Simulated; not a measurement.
# Ir4Ce2Sn4, a composed functional: a self-consistent calculation at fixed positions

Program: an electronic-structure code (development build), plane waves with its own PAW datasets. The cell is disordered. It was generated, and needn't be a real material.

## Input

Lengths are in Å, energies in eV and positions fractional. Keys for the starting density, mixing and convergence are left out.

```yaml
crystal:
  lattice:
    - [6.484549, 0.011798, -0.25079]
    - [0.23642, 4.753756, -0.55908]
    - [0.103858, -0.328011, 6.94564]
  atoms:
    - { symbol: Ir, position: [0.682599, 0.935318, 0.370096] }
    - { symbol: Ir, position: [0.207881, 0.706921, 0.771524] }
    - { symbol: Ce, position: [0.064585, 0.236619, 0.470659] }
    - { symbol: Ce, position: [0.494536, 0.176115, 0.757101] }
    - { symbol: Sn, position: [0.801096, 0.678726, 0.738681] }
    - { symbol: Sn, position: [0.963686, 0.054804, 0.005657] }
    - { symbol: Ir, position: [0.252071, 0.409354, 0.11956] }
    - { symbol: Ir, position: [0.440393, 0.563466, 0.460032] }
    - { symbol: Sn, position: [0.405948, 0.890448, 0.09421] }
    - { symbol: Sn, position: [0.668111, 0.415725, 0.149276] }
kpoints:
  mp_grid: { grid: [3, 4, 3], shift: [0.0, 0.5, 0.5] }
magnetization:
  spin_polarized: false
scf:
  occupations: { method: cold, width: 0.0104 }
  lower_state_search: "off"
hamiltonian:
  pseudopotentials: { kind: paw }
  xc: { exchange: rpw86, correlation: lyp }
basis:
  ecutwfc: 420
```

## Result

- Free energy: -85524.4246 eV per cell, -8552.4425 eV per atom (its zero depends on the PAW datasets)
- Energy extrapolated to zero smearing: -85524.4245 eV per cell
- Valence electrons: 148
- k-points at the start of the run: 18
- Spin: not polarised

Electrons near each atom are the smooth valence density's integral over a sphere (radii in Å: Ir 1.40, Ce 1.40, Sn 1.40). The spheres may overlap, only waves up to 11 Å⁻¹ are summed, and the values aren't ionic charges.

| Atom | Electrons |
|---|---|
| Ir 1 | 16.04 |
| Ir 2 | 16.16 |
| Ce 3 | 9.42 |
| Ce 4 | 9.56 |
| Sn 5 | 12.55 |
| Sn 6 | 12.61 |
| Ir 7 | 16.20 |
| Ir 8 | 16.08 |
| Sn 9 | 12.73 |
| Sn 10 | 12.66 |

Long-wave Fourier components of the smooth valence density, as its integral over the cell times exp(-iG·r), in electrons:

| h k l | d, Å | Re | Im |
|---|---|---|---|
| 0 0 1 | 6.861 | 7.86 | -7.16 |
| 1 0 0 | 6.479 | -17.7 | -7.31 |
| 1 0 -1 | 4.746 | 3.42 | -24.2 |
| 0 1 0 | 4.722 | -6.41 | 9.13 |
| 1 0 1 | 4.676 | 13.9 | 4.01 |
| 0 1 -1 | 4.221 | 23.0 | -6.15 |
| 1 1 0 | 3.915 | 7.70 | 7.66 |
| 1 -1 0 | 3.724 | 8.48 | 20.0 |
| 1 1 -1 | 3.631 | 13.2 | -2.98 |
| 0 1 1 | 3.626 | -10.4 | -7.58 |
| 1 -1 1 | 3.449 | 14.5 | -21.7 |
| 0 0 2 | 3.430 | -0.52 | -8.04 |
| 2 0 0 | 3.239 | -10.9 | 0.39 |
| 1 1 1 | 3.209 | -1.26 | -2.47 |

This state isn't known to be the ground state.
